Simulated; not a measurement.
# W4O8, a composed functional: a self-consistent calculation at fixed positions

Program: an electronic-structure code (development build), plane waves with its own PAW datasets. The cell matches entry 1548686 of the Crystallography Open Database, at 1.032 times its volume per atom.

## Input

Lengths are in Å, energies in eV and positions fractional. Keys for the starting density, mixing and convergence are left out.

```yaml
crystal:
  lattice:
    - [2.714988, 0.0, 4.922679]
    - [0.0, 4.949901, 0.0]
    - [-5.635305, 0.0, 0.0]
  atoms:
    - { symbol: W, position: [0.0147, 0.9912, 0.7838] }
    - { symbol: W, position: [0.4853, 0.4912, 0.7162] }
    - { symbol: W, position: [0.9853, 0.0088, 0.2162] }
    - { symbol: W, position: [0.5147, 0.5088, 0.2838] }
    - { symbol: O, position: [0.2345, 0.2212, 0.1207] }
    - { symbol: O, position: [0.2655, 0.7212, 0.3793] }
    - { symbol: O, position: [0.7655, 0.7788, 0.8793] }
    - { symbol: O, position: [0.7345, 0.2788, 0.6207] }
    - { symbol: O, position: [0.2985, 0.6981, 0.9084] }
    - { symbol: O, position: [0.2015, 0.1981, 0.5916] }
    - { symbol: O, position: [0.7015, 0.3019, 0.0916] }
    - { symbol: O, position: [0.7985, 0.8019, 0.4084] }
kpoints:
  mp_grid: { grid: [4, 4, 4], shift: [0.0, 0.5, 0.5] }
magnetization:
  spin_polarized: false
scf:
  occupations: { method: gaussian, width: 0.1024 }
  lower_state_search: "off"
hamiltonian:
  pseudopotentials: { kind: paw }
  xc: { exchange: pbe, correlation: lda }
basis:
  ecutwfc: 420
```

## Result

- Free energy: -46489.4601 eV per cell, -3874.1217 eV per atom (its zero depends on the PAW datasets)
- Energy extrapolated to zero smearing: -46489.4532 eV per cell
- Valence electrons: 104
- k-points at the start of the run: 16
- Spin: not polarised

Electrons near each atom are the smooth valence density's integral over a sphere (radii in Å: W 1.40, O 0.95). The spheres may overlap, only waves up to 11 Å⁻¹ are summed, and the values aren't ionic charges.

| Atom | Electrons |
|---|---|
| W 1 | 12.94 |
| W 2 | 12.94 |
| W 3 | 12.94 |
| W 4 | 12.94 |
| O 5 | 5.84 |
| O 6 | 5.84 |
| O 7 | 5.84 |
| O 8 | 5.84 |
| O 9 | 5.81 |
| O 10 | 5.81 |
| O 11 | 5.81 |
| O 12 | 5.81 |

Long-wave Fourier components of the smooth valence density, as its integral over the cell times exp(-iG·r), in electrons:

| h k l | d, Å | Re | Im |
|---|---|---|---|
| 1 0 -1 | 4.847 | 4.87 | 0.00 |
| 0 1 1 | 3.495 | 4.59 | 0.00 |
| 0 1 -1 | 3.495 | 4.59 | 0.00 |
| 1 1 0 | 3.490 | 35.6 | 0.00 |
| 1 -1 0 | 3.490 | 35.6 | 0.00 |
| 1 1 -1 | 3.463 | 1.04 | 0.00 |
| 1 -1 -1 | 3.463 | -1.04 | 0.00 |
| 1 0 1 | 2.862 | 2.48 | 0.00 |
| 1 1 1 | 2.478 | 1.03 | 0.00 |
| 1 -1 1 | 2.478 | -1.03 | 0.00 |
| 0 2 0 | 2.475 | -3.84 | 0.00 |
| 0 0 2 | 2.467 | -13.2 | 0.00 |
| 2 0 0 | 2.461 | -5.21 | 0.00 |
| 1 1 -2 | 2.448 | -13.2 | 0.00 |

This state isn't known to be the ground state.
